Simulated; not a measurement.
# S2Au3Cs, a composed functional: a self-consistent calculation at fixed positions

Program: an electronic-structure code (development build), plane waves with its own PAW datasets. The cell matches entry 1510489 of the Crystallography Open Database, at 0.977 times its volume per atom.

## Input

Lengths are in Å, energies in eV and positions fractional. Keys for the starting density, mixing and convergence are left out.

```yaml
crystal:
  lattice:
    - [6.144662, 0.0, 0.0]
    - [-3.072331, 5.321434, 0.0]
    - [0.0, 0.0, 5.041163]
  atoms:
    - { symbol: S, position: [0.6667, 0.3333, 0.293] }
    - { symbol: S, position: [0.3333, 0.6667, 0.707] }
    - { symbol: Au, position: [0.5, 0.0, 0.0] }
    - { symbol: Au, position: [0.0, 0.5, 0.0] }
    - { symbol: Au, position: [0.5, 0.5, 0.0] }
    - { symbol: Cs, position: [0.0, 0.0, 0.5] }
kpoints:
  mp_grid: { grid: [2, 2, 2], shift: [0, 0, 0] }
magnetization:
  spin_polarized: false
scf:
  occupations: { method: methfessel_paxton, width: 0.185 }
hamiltonian:
  pseudopotentials: { kind: paw }
  xc:
    exchange: pbe
    correlation: pbe
    exx: { coeff: 0.13, omega: 0.168 }
basis:
  ecutwfc: 420
```

## Result

The hybrid ran on the mesh above. Its free energy and density were then corrected to a 4×4×4 mesh, by adding the change that a PBE run showed between the two meshes.

- Free energy: -46933.5152 eV per cell, -7822.2525 eV per atom (its zero depends on the PAW datasets)
- Valence electrons: 78
- k-points at the start of the run: 6
- Spin: not polarised

Electrons near each atom are the smooth valence density's integral over a sphere (radii in Å: S 1.32, Au 1.40, Cs 1.40). The spheres may overlap, only waves up to 11 Å⁻¹ are summed, and the values aren't ionic charges.

| Atom | Electrons |
|---|---|
| S 1 | 5.60 |
| S 2 | 5.60 |
| Au 3 | 17.99 |
| Au 4 | 17.99 |
| Au 5 | 17.99 |
| Cs 6 | 6.68 |

Long-wave Fourier components of the smooth valence density, as the integral over the cell of the density times exp(-iG·r), in electrons:

| h k l | d, Å | Re | Im |
|---|---|---|---|
| 1 0 0 | 5.321 | -14.7 | 0.00 |
| 0 1 0 | 5.321 | -14.7 | 0.00 |
| 1 -1 0 | 5.321 | -14.7 | 0.00 |
| 0 0 1 | 5.041 | 39.2 | 0.00 |
| 0 1 1 | 3.660 | -22.5 | 0.00 |
| 0 1 -1 | 3.660 | -11.1 | 0.00 |
| 1 0 1 | 3.660 | -11.1 | 0.00 |
| 1 0 -1 | 3.660 | -22.5 | 0.00 |
| 1 -1 1 | 3.660 | -22.5 | 0.00 |
| 1 -1 -1 | 3.660 | -11.1 | 0.00 |
| 1 1 0 | 3.072 | -3.51 | 0.00 |
| 1 -2 0 | 3.072 | -3.51 | 0.00 |
| 2 -1 0 | 3.072 | -3.51 | 0.00 |
| 2 0 0 | 2.661 | 31.5 | 0.00 |

This state isn't known to be the ground state.
